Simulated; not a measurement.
# Ge2Zr2S2, r2SCAN: a self-consistent calculation at fixed positions

Program: an electronic-structure code (development build), plane waves with its own PAW datasets. The cell is strained, with displaced atoms. It was generated, and needn't be a real material.

## Input

Lengths are in Å, energies in eV and positions fractional. Keys for the starting density, mixing and convergence are left out.

```yaml
crystal:
  lattice:
    - [3.463932, -0.002154, -0.0408]
    - [-0.002154, 3.479396, 0.029426]
    - [-0.090415, 0.065209, 8.009051]
  atoms:
    - { symbol: Ge, position: [0.009514, 0.992879, 0.012834] }
    - { symbol: Ge, position: [0.519742, 0.522608, 0.006077] }
    - { symbol: Zr, position: [0.002009, 0.504888, 0.288351] }
    - { symbol: Zr, position: [0.484722, 0.020477, 0.722961] }
    - { symbol: S, position: [0.003887, 0.47857, 0.614992] }
    - { symbol: S, position: [0.496605, 0.989474, 0.381739] }
kpoints:
  mp_grid: { grid: [5, 5, 3], shift: [0.5, 0.0, 0.5] }
magnetization:
  spin_polarized: false
scf:
  occupations: { method: fermi_dirac }
  lower_state_search: "off"
hamiltonian:
  pseudopotentials: { kind: paw }
  xc: r2scan
basis:
  ecutwfc: 500
```

## Result

- Free energy: -18814.4679 eV per cell, -3135.7447 eV per atom (its zero depends on the PAW datasets)
- Energy extrapolated to zero smearing: -18814.4585 eV per cell
- Valence electrons: 64
- k-points at the start of the run: 38
- Spin: not polarised

Electrons near each atom are the smooth valence density's integral over a sphere (radii in Å: Ge 1.40, Zr 1.40, S 1.32). The spheres may overlap, only waves up to 11 Å⁻¹ are summed, and the values aren't ionic charges.

| Atom | Electrons |
|---|---|
| Ge 1 | 13.50 |
| Ge 2 | 13.50 |
| Zr 3 | 10.21 |
| Zr 4 | 10.12 |
| S 5 | 5.67 |
| S 6 | 5.68 |

Long-wave Fourier components of the smooth valence density, as its integral over the cell times exp(-iG·r), in electrons:

| h k l | d, Å | Re | Im |
|---|---|---|---|
| 0 0 1 | 8.007 | 14.0 | -1.49 |
| 0 0 2 | 4.003 | 8.63 | -1.61 |
| 0 1 0 | 3.479 | 0.05 | 1.04 |
| 1 0 0 | 3.463 | 0.11 | -0.24 |
| 0 1 1 | 3.210 | 2.05 | 10.2 |
| 1 0 -1 | 3.206 | -0.99 | 9.79 |
| 0 1 -1 | 3.172 | -0.96 | -5.84 |
| 1 0 1 | 3.152 | 0.09 | -7.90 |
| 0 0 3 | 2.669 | 25.9 | -3.71 |
| 1 0 -2 | 2.650 | 0.43 | 2.08 |
| 0 1 2 | 2.648 | -0.90 | 1.58 |
| 0 1 -2 | 2.605 | 0.25 | 2.72 |
| 1 0 2 | 2.590 | 0.15 | 0.19 |
| 1 -1 0 | 2.456 | 4.73 | -1.47 |

This state isn't known to be the ground state.
